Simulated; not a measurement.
# Cd2O4H2, B3LYP: a self-consistent calculation at fixed positions

Program: an electronic-structure code (development build), plane waves with its own PAW datasets. The cell is a known structure type with other elements put in, at an estimated volume. It was generated, and needn't be a real material.

## Input

Lengths are in Å, energies in eV and positions fractional. Keys for the starting density, mixing and convergence are left out.

```yaml
crystal:
  lattice:
    - [-4.325622, 0.0, 0.0]
    - [0.0, 0.0, 3.42026]
    - [0.0, 6.991413, 1.71013]
  atoms:
    - { symbol: Cd, position: [0.75, 0.322, 0.356] }
    - { symbol: Cd, position: [0.25, 0.678, 0.644] }
    - { symbol: O, position: [0.75, 0.718, 0.564] }
    - { symbol: O, position: [0.25, 0.282, 0.436] }
    - { symbol: O, position: [0.75, 0.925, 0.15] }
    - { symbol: O, position: [0.25, 0.075, 0.85] }
    - { symbol: H, position: [0.0, 0.0, 0.0] }
    - { symbol: H, position: [0.5, 0.0, 0.0] }
kpoints:
  mp_grid: { grid: [3, 3, 2], shift: [0, 0, 0] }
magnetization:
  spin_polarized: false
scf:
  occupations: { method: fermi_dirac }
hamiltonian:
  pseudopotentials: { kind: paw }
  xc: b3lyp
basis:
  ecutwfc: 420
```

## Result

The hybrid ran on the mesh above. Its free energy and density were then corrected to a 4×5×3 mesh, by adding the change that a BLYP run showed between the two meshes.

- Free energy: -18837.9660 eV per cell, -2354.7458 eV per atom (its zero depends on the PAW datasets)
- Valence electrons: 66
- k-points at the start of the run: 8
- Spin: not polarised

Electrons near each atom are the smooth valence density's integral over a sphere (radii in Å: Cd 1.40, O 0.95, H 0.66). The spheres may overlap, only waves up to 11 Å⁻¹ are summed, and the values aren't ionic charges.

| Atom | Electrons |
|---|---|
| Cd 1 | 18.78 |
| Cd 2 | 18.78 |
| O 3 | 5.53 |
| O 4 | 5.53 |
| O 5 | 5.54 |
| O 6 | 5.54 |
| H 7 | 0.46 |
| H 8 | 0.46 |

Long-wave Fourier components of the smooth valence density, as its integral over the cell times exp(-iG·r), in electrons:

| h k l | d, Å | Re | Im |
|---|---|---|---|
| 0 0 1 | 6.991 | -24.7 | 0.00 |
| 1 0 1 | 3.679 | 27.8 | 0.00 |
| 1 0 -1 | 3.679 | -27.8 | 0.00 |
| 0 0 2 | 3.496 | -2.12 | 0.00 |
| 0 1 0 | 3.322 | -4.84 | 0.00 |
| 0 1 1 | 3.322 | -4.84 | 0.00 |
| 0 1 2 | 2.757 | 31.7 | 0.00 |
| 0 1 -1 | 2.757 | 31.7 | 0.00 |
| 1 0 2 | 2.719 | -10.5 | 0.00 |
| 1 0 -2 | 2.719 | 10.5 | 0.00 |
| 1 1 0 | 2.635 | 10.4 | 0.00 |
| 1 1 1 | 2.635 | -10.4 | 0.00 |
| 1 -1 0 | 2.635 | -10.4 | 0.00 |
| 1 -1 -1 | 2.635 | 10.4 | 0.00 |

This state isn't known to be the ground state.
